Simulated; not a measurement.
# Ag2Se3Pd2, LDA: a self-consistent calculation at fixed positions

Program: an electronic-structure code (development build), plane waves with its own PAW datasets. The cell is a crystal's, with a point defect. It was generated, and needn't be a real material.

## Input

Lengths are in Å, energies in eV and positions fractional. Keys for the starting density, mixing and convergence are left out.

```yaml
crystal:
  lattice:
    - [0.003218, 5.91378, -0.002092]
    - [5.91085, 0.003218, 0.007548]
    - [2.950222, 2.960387, -5.349679]
  atoms:
    - { symbol: Ag, position: [0.015711, 0.996132, 0.997111] }
    - { symbol: Ag, position: [0.746361, 0.195247, 0.501877] }
    - { symbol: Se, position: [0.575775, 0.123255, 0.226768] }
    - { symbol: Se, position: [0.867197, 0.860012, 0.75452] }
    - { symbol: Se, position: [0.178857, 0.622625, 0.191414] }
    - { symbol: Pd, position: [0.575699, 0.559544, 0.958832] }
    - { symbol: Pd, position: [0.248663, 0.751623, 0.442965] }
kpoints:
  mp_grid: { grid: [4, 4, 4], shift: [0.5, 0.5, 0.5] }
magnetization:
  spin_polarized: false
scf:
  occupations: { method: gaussian, width: 0.0866 }
  lower_state_search: "off"
hamiltonian:
  pseudopotentials: { kind: paw }
  xc: lda
basis:
  ecutwfc: 420
```

## Result

- Free energy: -44751.1224 eV per cell, -6393.0175 eV per atom (its zero depends on the PAW datasets)
- Energy extrapolated to zero smearing: -44751.1147 eV per cell
- Valence electrons: 122
- k-points at the start of the run: 32
- Spin: not polarised

Electrons near each atom are the smooth valence density's integral over a sphere (radii in Å: Ag 1.40, Se 1.40, Pd 1.40). The spheres may overlap, only waves up to 11 Å⁻¹ are summed, and the values aren't ionic charges.

| Atom | Electrons |
|---|---|
| Ag 1 | 18.04 |
| Ag 2 | 18.03 |
| Se 3 | 15.11 |
| Se 4 | 15.94 |
| Se 5 | 15.21 |
| Pd 6 | 17.91 |
| Pd 7 | 17.30 |

Long-wave Fourier components of the smooth valence density, as its integral over the cell times exp(-iG·r), in electrons:

| h k l | d, Å | Re | Im |
|---|---|---|---|
| 0 0 1 | 5.352 | 7.87 | -13.9 |
| 0 1 0 | 5.180 | 16.5 | 16.6 |
| 1 0 1 | 5.178 | -19.0 | 12.6 |
| 1 0 0 | 5.175 | 5.33 | 10.5 |
| 0 1 1 | 5.169 | -12.1 | 14.1 |
| 1 1 1 | 4.183 | 11.0 | -14.1 |
| 1 -1 0 | 4.178 | -10.9 | 1.34 |
| 1 1 0 | 3.298 | 44.9 | 27.5 |
| 1 -1 1 | 3.297 | 45.5 | 33.9 |
| 1 1 2 | 3.294 | 59.2 | -23.1 |
| 1 -1 -1 | 3.290 | 43.3 | -45.9 |
| 0 1 -1 | 3.058 | 1.99 | 3.44 |
| 1 0 2 | 3.056 | 1.76 | -2.84 |
| 1 0 -1 | 3.054 | 21.4 | -10.4 |

This state isn't known to be the ground state.
